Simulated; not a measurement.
# Li2LaBi2, r2SCAN: a self-consistent calculation at fixed positions

Program: an electronic-structure code (development build), plane waves with its own PAW datasets. The cell is a crystal's, with a point defect. It was generated, and needn't be a real material.

## Input

Lengths are in Å, energies in eV and positions fractional. Keys for the starting density, mixing and convergence are left out.

```yaml
crystal:
  lattice:
    - [4.639366, -3.5e-05, 0.000128]
    - [-2.319714, 4.016452, 0.000371]
    - [0.000206, 0.000806, 7.441343]
  atoms:
    - { symbol: Li, position: [0.338474, 0.643821, 0.639306] }
    - { symbol: Li, position: [0.608849, 0.316636, 0.323574] }
    - { symbol: La, position: [0.007233, 0.941841, 0.980258] }
    - { symbol: Bi, position: [0.325136, 0.705062, 0.257214] }
    - { symbol: Bi, position: [0.661011, 0.357848, 0.704478] }
kpoints:
  mp_grid: { grid: [5, 5, 3], shift: [0.0, 0.0, 0.5] }
magnetization:
  spin_polarized: false
scf:
  occupations: { method: fermi_dirac, width: 0.1227 }
  lower_state_search: "off"
hamiltonian:
  pseudopotentials: { kind: paw }
  xc: r2scan
basis:
  ecutwfc: 500
```

## Result

- Free energy: -31500.0628 eV per cell, -6300.0126 eV per atom (its zero depends on the PAW datasets)
- Energy extrapolated to zero smearing: -31499.9881 eV per cell
- Valence electrons: 47
- k-points at the start of the run: 38
- Spin: not polarised

Electrons near each atom are the smooth valence density's integral over a sphere (radii in Å: Li 1.40, La 1.40, Bi 1.40). The spheres may overlap, only waves up to 11 Å⁻¹ are summed, and the values aren't ionic charges.

| Atom | Electrons |
|---|---|
| Li 1 | 2.82 |
| Li 2 | 2.82 |
| La 3 | 8.16 |
| Bi 4 | 13.05 |
| Bi 5 | 13.04 |

Long-wave Fourier components of the smooth valence density, as its integral over the cell times exp(-iG·r), in electrons:

| h k l | d, Å | Re | Im |
|---|---|---|---|
| 0 0 1 | 7.441 | 1.63 | 0.24 |
| 1 -1 0 | 4.018 | -6.77 | -5.11 |
| 1 0 0 | 4.017 | -7.07 | -1.19 |
| 0 1 0 | 4.016 | -6.02 | 3.72 |
| 0 0 2 | 3.721 | -14.3 | -3.46 |
| 1 0 1 | 3.535 | -5.50 | -0.87 |
| 1 -1 -1 | 3.535 | -5.52 | -4.56 |
| 1 -1 1 | 3.535 | 18.2 | 4.21 |
| 1 0 -1 | 3.535 | 21.3 | -2.26 |
| 0 1 1 | 3.535 | 20.4 | 0.56 |
| 0 1 -1 | 3.534 | -5.28 | 5.94 |
| 1 0 2 | 2.730 | 12.0 | 3.06 |
| 1 -1 -2 | 2.730 | 11.2 | -1.56 |
| 0 1 2 | 2.730 | 8.17 | 3.17 |

This state isn't known to be the ground state.
